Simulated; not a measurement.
# Tl3Pd3Gd3, PBE: a self-consistent calculation at fixed positions

Program: an electronic-structure code (development build), plane waves with its own PAW datasets. The cell is strained, with displaced atoms. It was generated, and needn't be a real material.

## Input

Lengths are in Å, energies in eV and positions fractional. Keys for the starting density, mixing and convergence are left out.

```yaml
crystal:
  lattice:
    - [3.789105, 6.725115, 0.01282]
    - [-3.842966, 6.756212, -0.068027]
    - [0.039632, -0.015625, 3.783144]
  atoms:
    - { symbol: Tl, position: [0.250587, 0.748257, 0.989367] }
    - { symbol: Tl, position: [0.752138, 0.003678, 0.985566] }
    - { symbol: Tl, position: [0.997958, 0.252631, 0.989603] }
    - { symbol: Pd, position: [0.989347, 0.996649, 0.495197] }
    - { symbol: Pd, position: [0.314663, 0.343104, 0.991789] }
    - { symbol: Pd, position: [0.652832, 0.679025, 0.00709] }
    - { symbol: Gd, position: [0.589809, 0.417435, 0.520501] }
    - { symbol: Gd, position: [0.424212, 0.988163, 0.506152] }
    - { symbol: Gd, position: [0.992317, 0.590466, 0.491361] }
kpoints:
  mp_grid: { grid: [3, 3, 5], shift: [0.5, 0.5, 0.5] }
magnetization:
  spin_polarized: false
scf:
  occupations: { method: fermi_dirac }
  lower_state_search: "off"
hamiltonian:
  pseudopotentials: { kind: paw }
  xc: pbe
basis:
  ecutwfc: 420
```

## Result

- Free energy: -83231.8006 eV per cell, -9247.9778 eV per atom (its zero depends on the PAW datasets)
- Energy extrapolated to zero smearing: -83230.5170 eV per cell
- Valence electrons: 147
- k-points at the start of the run: 23
- Spin: not polarised

Electrons near each atom are the smooth valence density's integral over a sphere (radii in Å: Tl 1.40, Pd 1.40, Gd 1.40). The spheres may overlap, only waves up to 11 Å⁻¹ are summed, and the values aren't ionic charges.

| Atom | Electrons |
|---|---|
| Tl 1 | 11.50 |
| Tl 2 | 11.53 |
| Tl 3 | 11.47 |
| Pd 4 | 17.54 |
| Pd 5 | 17.33 |
| Pd 6 | 17.40 |
| Gd 7 | 15.89 |
| Gd 8 | 15.91 |
| Gd 9 | 15.90 |

Long-wave Fourier components of the smooth valence density, as its integral over the cell times exp(-iG·r), in electrons:

| h k l | d, Å | Re | Im |
|---|---|---|---|
| 1 1 0 | 6.740 | -0.48 | -0.17 |
| 0 1 0 | 6.663 | -0.07 | 3.05 |
| 1 0 0 | 6.618 | 0.23 | 1.57 |
| 1 2 0 | 3.886 | 17.2 | -6.32 |
| 2 1 0 | 3.859 | 17.2 | 12.7 |
| 1 -1 0 | 3.815 | 15.7 | -0.54 |
| 0 0 1 | 3.782 | 1.91 | 3.01 |
| 2 2 0 | 3.370 | 15.7 | 1.48 |
| 0 2 0 | 3.332 | 14.0 | 3.23 |
| 0 1 -1 | 3.321 | -11.6 | -0.82 |
| 1 1 -1 | 3.310 | -8.84 | -2.39 |
| 2 0 0 | 3.309 | 14.7 | -0.46 |
| 1 0 1 | 3.304 | -8.38 | -5.45 |
| 1 1 1 | 3.287 | -10.0 | 1.02 |

This state isn't known to be the ground state.
